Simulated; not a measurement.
# P2YbRb, PBE: a self-consistent calculation at fixed positions

Program: an electronic-structure code (development build), plane waves with its own PAW datasets. The cell is a known structure type with other elements put in, at an estimated volume. It was generated, and needn't be a real material.

## Input

Lengths are in Å, energies in eV and positions fractional. Keys for the starting density, mixing and convergence are left out.

```yaml
crystal:
  lattice:
    - [2.034675, 3.524157, 0.0]
    - [-2.034675, 3.524157, 0.0]
    - [-2.034675, 1.174716, 7.313876]
  atoms:
    - { symbol: P, position: [0.2345, 0.531, 0.7035] }
    - { symbol: P, position: [0.7655, 0.469, 0.2965] }
    - { symbol: Yb, position: [0.5, 0.0, 0.5] }
    - { symbol: Rb, position: [0.0, 0.0, 0.0] }
kpoints:
  mp_grid: { grid: [5, 5, 3], shift: [0.0, 0.0, 0.5] }
magnetization:
  spin_polarized: false
scf:
  occupations: { method: fermi_dirac, width: 0.0401 }
  lower_state_search: "off"
hamiltonian:
  pseudopotentials: { kind: paw }
  xc: pbe
basis:
  ecutwfc: 420
```

## Result

- Free energy: -18574.8315 eV per cell, -4643.7079 eV per atom (its zero depends on the PAW datasets)
- Energy extrapolated to zero smearing: -18574.8149 eV per cell
- Valence electrons: 43
- k-points at the start of the run: 24
- Spin: not polarised

Electrons near each atom are the smooth valence density's integral over a sphere (radii in Å: P 1.39, Yb 1.40, Rb 1.40). The spheres may overlap, only waves up to 11 Å⁻¹ are summed, and the values aren't ionic charges.

| Atom | Electrons |
|---|---|
| P 1 | 4.33 |
| P 2 | 4.33 |
| Yb 3 | 22.08 |
| Rb 4 | 7.54 |

Long-wave Fourier components of the smooth valence density, as its integral over the cell times exp(-iG·r), in electrons:

| h k l | d, Å | Re | Im |
|---|---|---|---|
| 0 0 1 | 7.314 | -17.0 | 0.00 |
| 0 0 2 | 3.657 | 19.0 | 0.00 |
| 1 1 0 | 3.480 | -12.3 | 0.00 |
| 1 0 0 | 3.480 | -12.3 | 0.00 |
| 0 1 1 | 3.480 | -12.3 | 0.00 |
| 0 1 0 | 3.355 | 17.8 | 0.00 |
| 1 0 -1 | 3.355 | 17.8 | 0.00 |
| 1 1 1 | 3.355 | 17.8 | 0.00 |
| 1 1 -1 | 2.965 | 23.6 | 0.00 |
| 0 1 2 | 2.965 | 23.6 | 0.00 |
| 1 0 1 | 2.965 | 23.6 | 0.00 |
| 0 1 -1 | 2.748 | -10.4 | 0.00 |
| 1 0 -2 | 2.748 | -10.4 | 0.00 |
| 1 1 2 | 2.748 | -10.4 | 0.00 |

This state isn't known to be the ground state.
